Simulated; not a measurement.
# ZrCaB2Ge7, a composed functional: a self-consistent calculation at fixed positions

Program: an electronic-structure code (development build), plane waves with its own PAW datasets. The cell is a known structure type with other elements put in, at an estimated volume. It was generated, and needn't be a real material.

## Input

Lengths are in Å, energies in eV and positions fractional. Keys for the starting density, mixing and convergence are left out.

```yaml
crystal:
  lattice:
    - [3.784229, 4.782201, 0.0]
    - [3.784229, -4.782201, 0.0]
    - [1.048737, 0.0, -5.068614]
  atoms:
    - { symbol: Zr, position: [0.314, 0.686, 0.5] }
    - { symbol: Ca, position: [0.7063, 0.2937, 0.5] }
    - { symbol: B, position: [0.2043, 0.2203, 0.0813] }
    - { symbol: B, position: [0.7797, 0.7957, 0.9187] }
    - { symbol: Ge, position: [0.9387, 0.0613, 0.0] }
    - { symbol: Ge, position: [0.3734, 0.3734, 0.7804] }
    - { symbol: Ge, position: [0.6266, 0.6266, 0.2196] }
    - { symbol: Ge, position: [0.3434, 0.0336, 0.2595] }
    - { symbol: Ge, position: [0.9664, 0.6566, 0.7405] }
    - { symbol: Ge, position: [0.1179, 0.4101, 0.2897] }
    - { symbol: Ge, position: [0.5899, 0.8821, 0.7103] }
kpoints:
  mp_grid: { grid: [3, 3, 4], shift: [0.0, 0.0, 0.5] }
magnetization:
  spin_polarized: false
scf:
  occupations: { method: fermi_dirac }
  lower_state_search: "off"
hamiltonian:
  pseudopotentials: { kind: paw }
  xc: { exchange: { pbe: 0.12, rpbe: 0.88 }, correlation: lda }
basis:
  ecutwfc: 420
```

## Result

- Free energy: -36729.6141 eV per cell, -3339.0558 eV per atom (its zero depends on the PAW datasets)
- Energy extrapolated to zero smearing: -36729.5356 eV per cell
- Valence electrons: 126
- k-points at the start of the run: 12
- Spin: not polarised

Electrons near each atom are the smooth valence density's integral over a sphere (radii in Å: Zr 1.40, Ca 1.40, B 1.15, Ge 1.40). The spheres may overlap, only waves up to 11 Å⁻¹ are summed, and the values aren't ionic charges.

| Atom | Electrons |
|---|---|
| Zr 1 | 11.26 |
| Ca 2 | 9.05 |
| B 3 | 4.20 |
| B 4 | 4.20 |
| Ge 5 | 13.51 |
| Ge 6 | 13.57 |
| Ge 7 | 13.57 |
| Ge 8 | 13.52 |
| Ge 9 | 13.52 |
| Ge 10 | 13.58 |
| Ge 11 | 13.58 |

Long-wave Fourier components of the smooth valence density, as its integral over the cell times exp(-iG·r), in electrons:

| h k l | d, Å | Re | Im |
|---|---|---|---|
| 0 1 0 | 5.858 | -6.95 | 5.93 |
| 1 0 0 | 5.858 | -6.95 | -5.93 |
| 0 0 1 | 5.069 | -3.87 | 0.00 |
| 1 -1 0 | 4.782 | 9.02 | 11.9 |
| 0 1 1 | 4.178 | 2.39 | -5.69 |
| 1 0 1 | 4.178 | 2.39 | 5.69 |
| 1 1 0 | 3.706 | -15.7 | 0.00 |
| 0 1 -1 | 3.561 | 22.8 | -5.45 |
| 1 0 -1 | 3.561 | 22.8 | 5.45 |
| 1 -1 1 | 3.478 | 27.0 | 2.03 |
| 1 -1 -1 | 3.478 | 27.0 | 2.03 |
| 1 1 1 | 3.330 | -31.6 | 0.00 |
| 0 2 0 | 2.929 | 4.92 | -2.23 |
| 2 0 0 | 2.929 | 4.92 | 2.23 |

This state isn't known to be the ground state.
